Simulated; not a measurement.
# Ce2O6B2, r2SCAN: a self-consistent calculation at fixed positions

Program: an electronic-structure code (development build), plane waves with its own PAW datasets. The cell is strained, with displaced atoms. It was generated, and needn't be a real material.

## Input

Lengths are in Å, energies in eV and positions fractional. Keys for the starting density, mixing and convergence are left out.

```yaml
crystal:
  lattice:
    - [6.230066, -0.008873, -0.00567]
    - [-0.007123, 5.02908, 0.005167]
    - [-1.233474, 0.005775, 3.924739]
  atoms:
    - { symbol: Ce, position: [0.772726, 0.24906, 0.632012] }
    - { symbol: Ce, position: [0.236951, 0.757339, 0.392502] }
    - { symbol: O, position: [0.36655, 0.259224, 0.315786] }
    - { symbol: O, position: [0.637409, 0.741277, 0.698241] }
    - { symbol: B, position: [0.220501, 0.265827, 0.019463] }
    - { symbol: B, position: [0.786474, 0.762288, 0.988103] }
    - { symbol: O, position: [0.15471, 0.016695, 0.852729] }
    - { symbol: O, position: [0.839433, 0.529105, 0.150696] }
    - { symbol: O, position: [0.824089, 0.980564, 0.154258] }
    - { symbol: O, position: [0.156359, 0.478383, 0.840526] }
kpoints:
  mp_grid: { grid: [3, 4, 5], shift: [0.5, 0.0, 0.0] }
magnetization:
  spin_polarized: false
scf:
  occupations: { method: fermi_dirac }
  lower_state_search: standard
hamiltonian:
  pseudopotentials: { kind: paw }
  xc: r2scan
basis:
  ecutwfc: 500
```

## Result

- Free energy: -16918.3628 eV per cell, -1691.8363 eV per atom (its zero depends on the PAW datasets)
- Energy extrapolated to zero smearing: -16918.1119 eV per cell
- Valence electrons: 66
- k-points at the start of the run: 31
- Spin: not polarised

Electrons near each atom are the smooth valence density's integral over a sphere (radii in Å: Ce 1.40, O 0.95, B 1.15). The spheres may overlap, only waves up to 11 Å⁻¹ are summed, and the values aren't ionic charges.

| Atom | Electrons |
|---|---|
| Ce 1 | 9.23 |
| Ce 2 | 9.22 |
| O 3 | 5.98 |
| O 4 | 6.00 |
| B 5 | 6.07 |
| B 6 | 6.55 |
| O 7 | 5.88 |
| O 8 | 5.95 |
| O 9 | 6.01 |
| O 10 | 6.00 |

Long-wave Fourier components of the smooth valence density, as the integral over the cell of the density times exp(-iG·r), in electrons:

| h k l | d, Å | Re | Im |
|---|---|---|---|
| 1 0 0 | 5.942 | 7.45 | 0.51 |
| 0 1 0 | 5.029 | -0.19 | 0.37 |
| 0 0 1 | 3.924 | 1.89 | 0.83 |
| 1 0 -1 | 3.849 | 10.2 | 0.38 |
| 1 -1 0 | 3.843 | 0.66 | 0.47 |
| 1 1 0 | 3.835 | -0.56 | 0.18 |
| 0 1 1 | 3.097 | -0.02 | -0.30 |
| 0 1 -1 | 3.090 | 0.45 | 0.43 |
| 1 -1 -1 | 3.062 | 14.9 | 0.64 |
| 1 1 -1 | 3.052 | -15.9 | -0.63 |
| 2 0 0 | 2.971 | -20.3 | -0.03 |
| 1 0 1 | 2.898 | 7.42 | 1.70 |
| 2 0 -1 | 2.810 | -19.7 | -1.32 |
| 2 -1 0 | 2.560 | -7.69 | 0.16 |

This state isn't known to be the ground state. Spin polarisation was switched off, and a magnetic state may lie much lower.
